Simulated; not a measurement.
# Fe4AlB4, PBE: a self-consistent calculation at fixed positions

Program: an electronic-structure code (development build), plane waves with its own PAW datasets. The cell is a crystal's, with a point defect. It was generated, and needn't be a real material.

## Input

Lengths are in Å, energies in eV and positions fractional. Keys for the starting density, mixing and convergence are left out.

```yaml
crystal:
  lattice:
    - [2.84917, -0.024372, 0.04022]
    - [1.470461, -5.269493, 0.112841]
    - [-0.078638, 0.096324, -5.438853]
  atoms:
    - { symbol: Fe, position: [0.114601, 0.709363, 0.001311] }
    - { symbol: Fe, position: [0.157928, 0.699991, 0.486234] }
    - { symbol: Fe, position: [0.847731, 0.285294, 0.029441] }
    - { symbol: Fe, position: [0.862564, 0.279949, 0.488243] }
    - { symbol: Al, position: [0.522507, 0.983138, 0.733172] }
    - { symbol: B, position: [0.703587, 0.581064, 0.238355] }
    - { symbol: B, position: [0.693289, 0.581306, 0.75459] }
    - { symbol: B, position: [0.291653, 0.42199, 0.261902] }
    - { symbol: B, position: [0.280692, 0.420415, 0.746752] }
kpoints:
  mp_grid: { grid: [7, 4, 4], shift: [0.5, 0.5, 0.5] }
magnetization:
  spin_polarized: false
scf:
  occupations: { method: fermi_dirac }
  lower_state_search: "off"
hamiltonian:
  pseudopotentials: { kind: paw }
  xc: pbe
basis:
  ecutwfc: 420
```

## Result

- Free energy: -19083.4179 eV per cell, -2120.3798 eV per atom (its zero depends on the PAW datasets)
- Energy extrapolated to zero smearing: -19083.2818 eV per cell
- Valence electrons: 79
- k-points at the start of the run: 56
- Spin: not polarised

Electrons near each atom are the smooth valence density's integral over a sphere (radii in Å: Fe 1.40, Al 1.40, B 1.15). The spheres may overlap, only waves up to 11 Å⁻¹ are summed, and the values aren't ionic charges.

| Atom | Electrons |
|---|---|
| Fe 1 | 16.72 |
| Fe 2 | 16.86 |
| Fe 3 | 16.60 |
| Fe 4 | 16.62 |
| Al 5 | 2.77 |
| B 6 | 3.88 |
| B 7 | 3.76 |
| B 8 | 3.97 |
| B 9 | 3.68 |

Long-wave Fourier components of the smooth valence density, as its integral over the cell times exp(-iG·r), in electrons:

| h k l | d, Å | Re | Im |
|---|---|---|---|
| 0 0 1 | 5.435 | -0.34 | -3.25 |
| 0 1 0 | 5.254 | -20.1 | -0.29 |
| 0 1 -1 | 3.845 | 2.42 | -1.44 |
| 0 1 1 | 3.713 | -1.99 | 2.72 |
| 1 1 0 | 2.760 | 24.3 | 1.62 |
| 1 0 0 | 2.737 | 25.6 | 0.87 |
| 0 0 2 | 2.717 | 37.0 | -0.70 |
| 0 2 0 | 2.627 | -34.2 | -2.89 |
| 1 1 -1 | 2.498 | -0.26 | 3.93 |
| 1 0 -1 | 2.463 | -0.03 | 4.56 |
| 0 1 -2 | 2.449 | -2.74 | 0.23 |
| 1 0 1 | 2.427 | 2.53 | 0.35 |
| 1 1 1 | 2.426 | -2.58 | -0.82 |
| 0 2 -1 | 2.398 | -0.77 | -1.68 |

This state isn't known to be the ground state.
